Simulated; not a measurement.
# Zr4Pd12, a composed functional: a self-consistent calculation at fixed positions

Program: an electronic-structure code (development build), plane waves with its own PAW datasets. The cell is a slab in vacuum. It was generated, and needn't be a real material.

## Input

Lengths are in Å, energies in eV and positions fractional. Keys for the starting density, mixing and convergence are left out.

```yaml
crystal:
  lattice:
    - [9.362913, 0.0, 0.0]
    - [-0.106798, -5.600385, 0.0]
    - [0.0, 0.0, 16.90403]
  atoms:
    - { symbol: Zr, position: [0.991795, 0.382673, 0.22791] }
    - { symbol: Zr, position: [0.49297, 0.380288, 0.227246] }
    - { symbol: Zr, position: [0.264331, 0.399529, 0.02385] }
    - { symbol: Zr, position: [0.777494, 0.847043, 0.136953] }
    - { symbol: Pd, position: [0.250144, 0.152505, 0.169225] }
    - { symbol: Pd, position: [0.742091, 0.125116, 0.275615] }
    - { symbol: Pd, position: [0.239003, 0.849618, 0.010002] }
    - { symbol: Pd, position: [0.765525, 0.577017, 0.278468] }
    - { symbol: Pd, position: [0.270343, 0.646933, 0.173255] }
    - { symbol: Pd, position: [0.721779, 0.374509, 0.115485] }
    - { symbol: Pd, position: [0.015437, 0.643407, 0.076557] }
    - { symbol: Pd, position: [0.503723, 0.14417, 0.087305] }
    - { symbol: Pd, position: [0.00284, 0.888797, 0.214294] }
    - { symbol: Pd, position: [0.479923, 0.604127, 0.082292] }
    - { symbol: Pd, position: [0.983968, 0.068513, 0.063938] }
    - { symbol: Pd, position: [0.490967, 0.896924, 0.219974] }
kpoints:
  mp_grid: { grid: [2, 3, 1], shift: [0.5, 0.0, 0.0] }
magnetization:
  spin_polarized: false
scf:
  occupations: { method: cold, width: 0.0467 }
  lower_state_search: "off"
hamiltonian:
  pseudopotentials: { kind: paw }
  xc: { exchange: { rpw86: 0.78, slater: 0.22 }, correlation: pbe }
basis:
  ecutwfc: 420
```

## Result

- Free energy: -100342.4097 eV per cell, -6271.4006 eV per atom (its zero depends on the PAW datasets)
- Energy extrapolated to zero smearing: -100342.4062 eV per cell
- Valence electrons: 264
- k-points at the start of the run: 3
- Spin: not polarised

Electrons near each atom are the smooth valence density's integral over a sphere (radii in Å: Zr 1.40, Pd 1.40). The spheres may overlap, only waves up to 11 Å⁻¹ are summed, and the values aren't ionic charges.

| Atom | Electrons |
|---|---|
| Zr 1 | 9.89 |
| Zr 2 | 10.01 |
| Zr 3 | 10.00 |
| Zr 4 | 10.08 |
| Pd 5 | 17.29 |
| Pd 6 | 17.26 |
| Pd 7 | 17.22 |
| Pd 8 | 17.32 |
| Pd 9 | 17.38 |
| Pd 10 | 17.35 |
| Pd 11 | 17.41 |
| Pd 12 | 17.42 |
| Pd 13 | 17.39 |
| Pd 14 | 17.47 |
| Pd 15 | 17.30 |
| Pd 16 | 17.34 |

Long-wave Fourier components of the smooth valence density, as the integral over the cell of the density times exp(-iG·r), in electrons:

| h k l | d, Å | Re | Im |
|---|---|---|---|
| 0 0 1 | 16.904 | 134 | -181 |
| 1 0 0 | 9.361 | -2.29 | -2.98 |
| 0 0 2 | 8.452 | -36.9 | -125 |
| 1 0 1 | 8.189 | 17.8 | -26.6 |
| 1 0 -1 | 8.189 | -17.8 | -35.8 |
| 1 0 2 | 6.273 | -14.0 | -31.4 |
| 1 0 -2 | 6.273 | 24.7 | -42.9 |
| 0 0 3 | 5.635 | -28.6 | -13.9 |
| 0 1 0 | 5.600 | 5.44 | 9.73 |
| 0 1 1 | 5.316 | 5.09 | 5.26 |
| 0 1 -1 | 5.316 | -0.08 | 12.2 |
| 1 -1 0 | 4.847 | -8.34 | -19.9 |
| 1 0 3 | 4.828 | -4.77 | 9.24 |
| 1 0 -3 | 4.828 | 24.3 | 5.09 |

This state isn't known to be the ground state.
